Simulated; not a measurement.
# Se4Nb2Na2Cl, a composed functional: a self-consistent calculation at fixed positions

Program: an electronic-structure code (development build), plane waves with its own PAW datasets. The cell is a crystal's, with a point defect. It was generated, and needn't be a real material.

## Input

Lengths are in Å, energies in eV and positions fractional. Keys for the starting density, mixing and convergence are left out.

```yaml
crystal:
  lattice:
    - [1.770333, 3.074426, 0.078134]
    - [-1.736667, 3.054989, 0.03608]
    - [0.185903, 0.2915, 15.673769]
  atoms:
    - { symbol: Se, position: [0.317717, 0.292232, 0.141683] }
    - { symbol: Se, position: [0.719208, 0.614507, 0.633694] }
    - { symbol: Se, position: [0.338612, 0.313082, 0.356652] }
    - { symbol: Se, position: [0.712668, 0.593594, 0.851327] }
    - { symbol: Nb, position: [0.9672, 0.99057, 0.245244] }
    - { symbol: Nb, position: [0.976797, 0.048483, 0.744639] }
    - { symbol: Na, position: [0.92475, 0.057175, 0.003656] }
    - { symbol: Na, position: [0.973642, 0.095757, 0.487469] }
    - { symbol: Cl, position: [0.62429, 0.578443, 0.383264] }
kpoints:
  mp_grid: { grid: [6, 6, 2], shift: [0.5, 0.5, 0.5] }
magnetization:
  spin_polarized: false
scf:
  occupations: { method: cold, width: 0.0106 }
  lower_state_search: "off"
hamiltonian:
  pseudopotentials: { kind: paw }
  xc: { exchange: r2scan, correlation: pbesol }
basis:
  ecutwfc: 500
```

## Result

- Free energy: -35141.8223 eV per cell, -3904.6469 eV per atom (its zero depends on the PAW datasets)
- Energy extrapolated to zero smearing: -35141.8223 eV per cell
- Valence electrons: 115
- k-points at the start of the run: 36
- Spin: not polarised

Electrons near each atom are the smooth valence density's integral over a sphere (radii in Å: Se 1.40, Nb 1.40, Na 1.40, Cl 1.28). The spheres may overlap, only waves up to 11 Å⁻¹ are summed, and the values aren't ionic charges.

| Atom | Electrons |
|---|---|
| Se 1 | 15.32 |
| Se 2 | 15.27 |
| Se 3 | 16.73 |
| Se 4 | 15.34 |
| Nb 5 | 11.46 |
| Nb 6 | 11.33 |
| Na 7 | 8.25 |
| Na 8 | 8.62 |
| Cl 9 | 7.53 |

Long-wave Fourier components of the smooth valence density, as its integral over the cell times exp(-iG·r), in electrons:

| h k l | d, Å | Re | Im |
|---|---|---|---|
| 0 0 1 | 15.662 | -6.08 | -5.62 |
| 0 0 2 | 7.831 | -18.5 | 4.96 |
| 0 0 3 | 5.221 | 1.80 | -6.19 |
| 0 0 4 | 3.916 | -19.0 | -0.06 |
| 0 0 5 | 3.132 | 8.01 | -0.87 |
| 1 1 0 | 3.063 | 2.95 | -8.71 |
| 1 0 0 | 3.057 | 8.51 | 11.3 |
| 0 1 0 | 3.030 | -2.69 | -13.5 |
| 1 1 1 | 3.027 | 28.1 | 8.53 |
| 1 0 1 | 3.022 | -27.6 | 4.22 |
| 1 1 -1 | 2.985 | -28.1 | 2.09 |
| 1 0 -1 | 2.978 | 31.0 | -6.64 |
| 0 1 -1 | 2.975 | 26.9 | 5.51 |
| 0 1 1 | 2.973 | -19.0 | -8.11 |

This state isn't known to be the ground state.
